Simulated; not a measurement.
# Pt4Y2Cd8, a composed functional: a self-consistent calculation at fixed positions

Program: an electronic-structure code (development build), plane waves with its own PAW datasets. The cell is a known structure type with other elements put in, at an estimated volume. It was generated, and needn't be a real material.

## Input

Lengths are in Å, energies in eV and positions fractional. Keys for the starting density, mixing and convergence are left out.

```yaml
crystal:
  lattice:
    - [8.175896, 0.0, 0.0]
    - [0.0, 8.175896, 0.0]
    - [0.0, 0.0, 4.449534]
  atoms:
    - { symbol: Pt, position: [0.27937, 0.27937, 0.0] }
    - { symbol: Pt, position: [0.22063, 0.77937, 0.5] }
    - { symbol: Pt, position: [0.72063, 0.72063, 0.0] }
    - { symbol: Pt, position: [0.77937, 0.22063, 0.5] }
    - { symbol: "Y", position: [0.0, 0.0, 0.0] }
    - { symbol: "Y", position: [0.5, 0.5, 0.5] }
    - { symbol: Cd, position: [0.84397, 0.40724, 0.0] }
    - { symbol: Cd, position: [0.09276, 0.34397, 0.5] }
    - { symbol: Cd, position: [0.15603, 0.59276, 0.0] }
    - { symbol: Cd, position: [0.90724, 0.65603, 0.5] }
    - { symbol: Cd, position: [0.34397, 0.09276, 0.5] }
    - { symbol: Cd, position: [0.59276, 0.15603, 0.0] }
    - { symbol: Cd, position: [0.65603, 0.90724, 0.5] }
    - { symbol: Cd, position: [0.40724, 0.84397, 0.0] }
kpoints:
  mp_grid: { grid: [3, 3, 4], shift: [0.5, 0.5, 0.0] }
magnetization:
  spin_polarized: false
scf:
  occupations: { method: gaussian, width: 0.0249 }
  lower_state_search: "off"
hamiltonian:
  pseudopotentials: { kind: paw }
  xc: { exchange: r2scan, correlation: pbesol }
basis:
  ecutwfc: 500
```

## Result

- Free energy: -124157.1624 eV per cell, -8868.3687 eV per atom (its zero depends on the PAW datasets)
- Energy extrapolated to zero smearing: -124157.1613 eV per cell
- Valence electrons: 254
- k-points at the start of the run: 9
- Spin: not polarised

Electrons near each atom are the smooth valence density's integral over a sphere (radii in Å: Pt 1.40, Y 1.40, Cd 1.40). The spheres may overlap, only waves up to 11 Å⁻¹ are summed, and the values aren't ionic charges.

| Atom | Electrons |
|---|---|
| Pt 1 | 17.06 |
| Pt 2 | 17.06 |
| Pt 3 | 17.06 |
| Pt 4 | 17.06 |
| Y 5 | 8.61 |
| Y 6 | 8.61 |
| Cd 7 | 18.87 |
| Cd 8 | 18.87 |
| Cd 9 | 18.87 |
| Cd 10 | 18.87 |
| Cd 11 | 18.87 |
| Cd 12 | 18.87 |
| Cd 13 | 18.87 |
| Cd 14 | 18.87 |

Long-wave Fourier components of the smooth valence density, as its integral over the cell times exp(-iG·r), in electrons:

| h k l | d, Å | Re | Im |
|---|---|---|---|
| 1 1 0 | 5.781 | -46.7 | 0.00 |
| 1 -1 0 | 5.781 | -46.7 | 0.00 |
| 0 2 0 | 4.088 | -36.5 | 0.00 |
| 2 0 0 | 4.088 | -36.5 | 0.00 |
| 0 1 1 | 3.908 | -13.9 | 0.00 |
| 0 1 -1 | 3.908 | -13.9 | 0.00 |
| 1 0 1 | 3.908 | -13.9 | 0.00 |
| 1 0 -1 | 3.908 | -13.9 | 0.00 |
| 1 2 0 | 3.656 | 2.81 | 0.00 |
| 1 -2 0 | 3.656 | -2.81 | 0.00 |
| 2 1 0 | 3.656 | 2.81 | 0.00 |
| 2 -1 0 | 3.656 | -2.81 | 0.00 |
| 1 1 1 | 3.526 | 5.97 | 0.00 |
| 1 1 -1 | 3.526 | 5.97 | 0.00 |

This state isn't known to be the ground state.
